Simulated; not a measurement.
# InSiTe3, r2SCAN: a self-consistent calculation at fixed positions

Program: an electronic-structure code (development build), plane waves with its own PAW datasets. The cell is disordered. It was generated, and needn't be a real material.

## Input

Lengths are in Å, energies in eV and positions fractional. Keys for the starting density, mixing and convergence are left out.

```yaml
crystal:
  lattice:
    - [7.480157, -0.156987, -0.178544]
    - [1.157903, 7.055375, 1.38168]
    - [0.651411, 0.52407, 6.315002]
  atoms:
    - { symbol: In, position: [0.245527, 0.201053, 0.564408] }
    - { symbol: Si, position: [0.197117, 0.912869, 0.178202] }
    - { symbol: Te, position: [0.384519, 0.519729, 0.933286] }
    - { symbol: Te, position: [0.866362, 0.651731, 0.624201] }
    - { symbol: Te, position: [0.699078, 0.004278, 0.019815] }
kpoints:
  mp_grid: { grid: [3, 3, 3], shift: [0.5, 0.5, 0.0] }
magnetization:
  spin_polarized: false
scf:
  occupations: { method: methfessel_paxton, width: 0.0378 }
  lower_state_search: "off"
hamiltonian:
  pseudopotentials: { kind: paw }
  xc: r2scan
basis:
  ecutwfc: 500
```

## Result

- Free energy: -27227.3920 eV per cell, -5445.4784 eV per atom (its zero depends on the PAW datasets)
- Energy extrapolated to zero smearing: -27227.3913 eV per cell
- Valence electrons: 65
- k-points at the start of the run: 14
- Spin: not polarised

Electrons near each atom are the smooth valence density's integral over a sphere (radii in Å: In 1.40, Si 1.40, Te 1.40). The spheres may overlap, only waves up to 11 Å⁻¹ are summed, and the values aren't ionic charges.

| Atom | Electrons |
|---|---|
| In 1 | 11.13 |
| Si 2 | 2.39 |
| Te 3 | 13.81 |
| Te 4 | 13.78 |
| Te 5 | 13.79 |

Long-wave Fourier components of the smooth valence density, as the integral over the cell of the density times exp(-iG·r), in electrons:

| h k l | d, Å | Re | Im |
|---|---|---|---|
| 1 0 0 | 7.410 | -4.38 | 0.54 |
| 0 1 0 | 6.934 | -2.24 | 3.82 |
| 0 0 1 | 6.103 | 7.68 | 15.4 |
| 1 1 0 | 5.388 | -14.0 | 16.7 |
| 0 1 1 | 5.380 | 1.30 | -9.83 |
| 1 0 1 | 4.808 | -18.1 | 7.87 |
| 1 -1 0 | 4.790 | 15.9 | 4.24 |
| 1 1 1 | 4.643 | 21.5 | 10.5 |
| 1 0 -1 | 4.619 | -18.7 | 3.67 |
| 1 -1 -1 | 4.112 | -12.3 | 19.4 |
| 0 1 -1 | 4.057 | 6.82 | 13.7 |
| 2 0 0 | 3.705 | -18.6 | 13.8 |
| 1 1 -1 | 3.623 | 22.3 | 24.8 |
| 1 -1 1 | 3.498 | -1.51 | 34.2 |

This state isn't known to be the ground state.
